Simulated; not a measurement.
# Cd4As4Na3, a composed functional: a self-consistent calculation at fixed positions

Program: an electronic-structure code (development build), plane waves with its own PAW datasets. The cell is a crystal's, with a point defect. It was generated, and needn't be a real material.

## Input

Lengths are in Å, energies in eV and positions fractional. Keys for the starting density, mixing and convergence are left out.

```yaml
crystal:
  lattice:
    - [7.672462, -0.015537, -0.066299]
    - [-0.009169, 4.575421, -0.031949]
    - [-0.070394, -0.057481, 8.280752]
  atoms:
    - { symbol: Cd, position: [0.391258, 0.757848, 0.082485] }
    - { symbol: Cd, position: [0.114163, 0.288811, 0.571588] }
    - { symbol: Cd, position: [0.856617, 0.748064, 0.400079] }
    - { symbol: Cd, position: [0.601051, 0.235206, 0.967984] }
    - { symbol: As, position: [0.74876, 0.74, 0.122491] }
    - { symbol: As, position: [0.752877, 0.328947, 0.61181] }
    - { symbol: As, position: [0.218875, 0.754575, 0.415552] }
    - { symbol: As, position: [0.230237, 0.200969, 0.907898] }
    - { symbol: Na, position: [0.415452, 0.82631, 0.664091] }
    - { symbol: Na, position: [0.990926, 0.361713, 0.181638] }
    - { symbol: Na, position: [0.513786, 0.213329, 0.3875] }
kpoints:
  mp_grid: { grid: [3, 4, 2], shift: [0.0, 0.5, 0.5] }
magnetization:
  spin_polarized: false
scf:
  occupations: { method: fermi_dirac }
  lower_state_search: "off"
hamiltonian:
  pseudopotentials: { kind: paw }
  xc: { exchange: r2scan, correlation: pbe }
basis:
  ecutwfc: 500
```

## Result

- Free energy: -56995.0926 eV per cell, -5181.3721 eV per atom (its zero depends on the PAW datasets)
- Energy extrapolated to zero smearing: -56995.0176 eV per cell
- Valence electrons: 167
- k-points at the start of the run: 12
- Spin: not polarised

Electrons near each atom are the smooth valence density's integral over a sphere (radii in Å: Cd 1.40, As 1.40, Na 1.40). The spheres may overlap, only waves up to 11 Å⁻¹ are summed, and the values aren't ionic charges.

| Atom | Electrons |
|---|---|
| Cd 1 | 18.64 |
| Cd 2 | 18.66 |
| Cd 3 | 18.80 |
| Cd 4 | 18.61 |
| As 5 | 14.14 |
| As 6 | 13.92 |
| As 7 | 14.09 |
| As 8 | 13.88 |
| Na 9 | 8.33 |
| Na 10 | 8.33 |
| Na 11 | 8.30 |

Long-wave Fourier components of the smooth valence density, as its integral over the cell times exp(-iG·r), in electrons:

| h k l | d, Å | Re | Im |
|---|---|---|---|
| 0 0 1 | 8.279 | -5.65 | -14.4 |
| 1 0 0 | 7.672 | -6.35 | -1.03 |
| 1 0 -1 | 5.676 | -45.7 | 5.99 |
| 1 0 1 | 5.580 | -23.4 | -3.68 |
| 0 1 0 | 4.575 | -4.12 | -3.72 |
| 0 0 2 | 4.140 | 43.6 | -12.0 |
| 0 1 -1 | 4.028 | -31.6 | -7.33 |
| 0 1 1 | 3.981 | 45.7 | -0.92 |
| 1 -1 0 | 3.937 | -13.7 | -4.70 |
| 1 1 0 | 3.922 | -13.4 | -14.0 |
| 2 0 0 | 3.836 | -21.2 | -0.98 |
| 1 0 -2 | 3.670 | -16.8 | -6.82 |
| 1 0 2 | 3.617 | -0.04 | -3.89 |
| 1 1 -1 | 3.573 | -11.6 | -10.1 |

This state isn't known to be the ground state.
